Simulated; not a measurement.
# Si4Nb2, PBE: a self-consistent calculation at fixed positions

Program: an electronic-structure code (development build), plane waves with its own PAW datasets. The cell is a known structure type with other elements put in, at an estimated volume. It was generated, and needn't be a real material.

## Input

Lengths are in Å, energies in eV and positions fractional. Keys for the starting density, mixing and convergence are left out.

```yaml
crystal:
  lattice:
    - [3.61315258, 0.0, 0.0]
    - [-1.80657678, 3.12908297, 0.0]
    - [0.0, 0.0, 7.59807722]
  atoms:
    - { symbol: Si, position: [0.3333, 0.6667, 0.25] }
    - { symbol: Si, position: [0.3333, 0.6667, 0.75] }
    - { symbol: Si, position: [0.6666, 0.3333, 0.25] }
    - { symbol: Si, position: [0.6666, 0.3333, 0.75] }
    - { symbol: Nb, position: [0.0, 0.0, 0.0], spin: 1, spin_axis: [1.0, 0.0, 0.0] }
    - { symbol: Nb, position: [0.0, 0.0, 0.5], spin: 1, spin_axis: [1.0, 0.0, 0.0] }
kpoints:
  mp_grid: { grid: [6, 6, 3], shift: [0.0, 0.0, 0.0] }
magnetization:
  noncollinear: true
  spin_orbit: false
scf:
  occupations: { method: fermi_dirac, width: 0.0816 }
hamiltonian:
  pseudopotentials: { kind: paw }
  xc: pbe
basis:
  ecutwfc: 420
```

## Result

- Free energy: -11644.4246 eV per cell, -1940.7374 eV per atom (its zero depends on the PAW datasets)
- Energy extrapolated to zero smearing: -11644.3875 eV per cell
- Valence electrons: 42
- k-points at the start of the run: 26
- Spin: spinor wavefunctions, with every site's spin moment under 0.01 μB

Electrons near each atom are the smooth valence density's integral over a sphere (radii in Å: Si 1.40, Nb 1.40). The spheres may overlap, only waves up to 11 Å⁻¹ are summed, and the values aren't ionic charges.

| Atom | Electrons |
|---|---|
| Si 1 | 4.44 |
| Si 2 | 4.44 |
| Si 3 | 4.44 |
| Si 4 | 4.44 |
| Nb 5 | 11.37 |
| Nb 6 | 11.37 |

Long-wave Fourier components of the smooth valence density, as its integral over the cell times exp(-iG·r), in electrons:

| h k l | d, Å | Re | Im |
|---|---|---|---|
| 0 0 2 | 3.799 | 9.45 | 0.00 |
| 0 1 0 | 3.129 | 11.7 | 0.00 |
| 1 0 0 | 3.129 | 11.7 | 0.00 |
| 1 -1 0 | 3.129 | 11.7 | 0.00 |
| 0 1 2 | 2.415 | 11.2 | 0.00 |
| 0 1 -2 | 2.415 | 11.2 | 0.00 |
| 1 0 2 | 2.415 | 11.2 | 0.00 |
| 1 0 -2 | 2.415 | 11.2 | 0.00 |
| 1 -1 2 | 2.415 | 11.2 | 0.00 |
| 1 -1 -2 | 2.415 | 11.2 | 0.00 |
| 0 0 4 | 1.899 | 6.66 | 0.00 |
| 1 -2 0 | 1.807 | 5.40 | 0.00 |
| 1 1 0 | 1.807 | 5.40 | 0.00 |
| 2 -1 0 | 1.807 | 5.40 | 0.00 |

This state isn't known to be the ground state.
